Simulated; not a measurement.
# Re2GaSi2, r2SCAN with spin-orbit coupling: a self-consistent calculation at fixed positions

Program: an electronic-structure code (development build), plane waves with its own PAW datasets. The cell is a crystal's, with a point defect. It was generated, and needn't be a real material.

## Input

Lengths are in Å, energies in eV and positions fractional. Keys for the starting density, mixing and convergence are left out.

```yaml
crystal:
  lattice:
    - [3.235441, 0.023093, -0.044777]
    - [0.023093, 3.101315, -0.032609]
    - [-0.112904, -0.082222, 8.055976]
  atoms:
    - { symbol: Re, position: [0.74022, 0.716332, 0.704694], spin: 2, spin_axis: [-0.29756, -0.72798, 0.61766] }
    - { symbol: Re, position: [0.24539, 0.230506, 0.262531], spin: 2, spin_axis: [-0.29756, -0.72798, 0.61766] }
    - { symbol: Ga, position: [0.780719, 0.797093, 0.068497] }
    - { symbol: Si, position: [0.775517, 0.810836, 0.40046] }
    - { symbol: Si, position: [0.240156, 0.26722, 0.594732] }
kpoints:
  mp_grid: { grid: [6, 6, 3], shift: [0.0, 0.0, 0.5] }
magnetization:
  noncollinear: true
  spin_orbit: true
scf:
  occupations: { method: fermi_dirac }
hamiltonian:
  pseudopotentials: { kind: paw_fr }
  xc: r2scan
basis:
  ecutwfc: 500
```

## Result

- Free energy: -26776.9918 eV per cell, -5355.3984 eV per atom (its zero depends on the PAW datasets)
- Energy extrapolated to zero smearing: -26776.9340 eV per cell
- Valence electrons: 51
- k-points at the start of the run: 108
- Spin: spinor wavefunctions, with every site's spin moment under 0.01 μB

Electrons near each atom are the smooth valence density's integral over a sphere (radii in Å: Re 1.40, Ga 1.40, Si 1.40). The spheres may overlap, only waves up to 11 Å⁻¹ are summed, and the values aren't ionic charges.

| Atom | Electrons |
|---|---|
| Re 1 | 13.92 |
| Re 2 | 13.96 |
| Ga 3 | 12.11 |
| Si 4 | 4.11 |
| Si 5 | 4.21 |

Long-wave Fourier components of the smooth valence density, as its integral over the cell times exp(-iG·r), in electrons:

| h k l | d, Å | Re | Im |
|---|---|---|---|
| 0 0 1 | 8.052 | 0.64 | -5.65 |
| 0 0 2 | 4.026 | -11.3 | -11.9 |
| 1 0 0 | 3.234 | 1.85 | 9.19 |
| 0 1 0 | 3.101 | 2.33 | 8.60 |
| 1 0 -1 | 3.030 | 12.8 | 8.01 |
| 1 0 1 | 2.973 | -9.55 | 4.85 |
| 0 1 -1 | 2.913 | 13.3 | 10.3 |
| 0 1 1 | 2.874 | -7.98 | 2.17 |
| 0 0 3 | 2.684 | 10.1 | -5.66 |
| 1 0 -2 | 2.556 | -8.74 | 7.18 |
| 1 0 2 | 2.488 | 11.0 | 5.30 |
| 0 1 -2 | 2.481 | -7.71 | 6.69 |
| 0 1 2 | 2.433 | 11.3 | 5.38 |
| 1 1 0 | 2.254 | -18.1 | 1.36 |

This state isn't known to be the ground state.
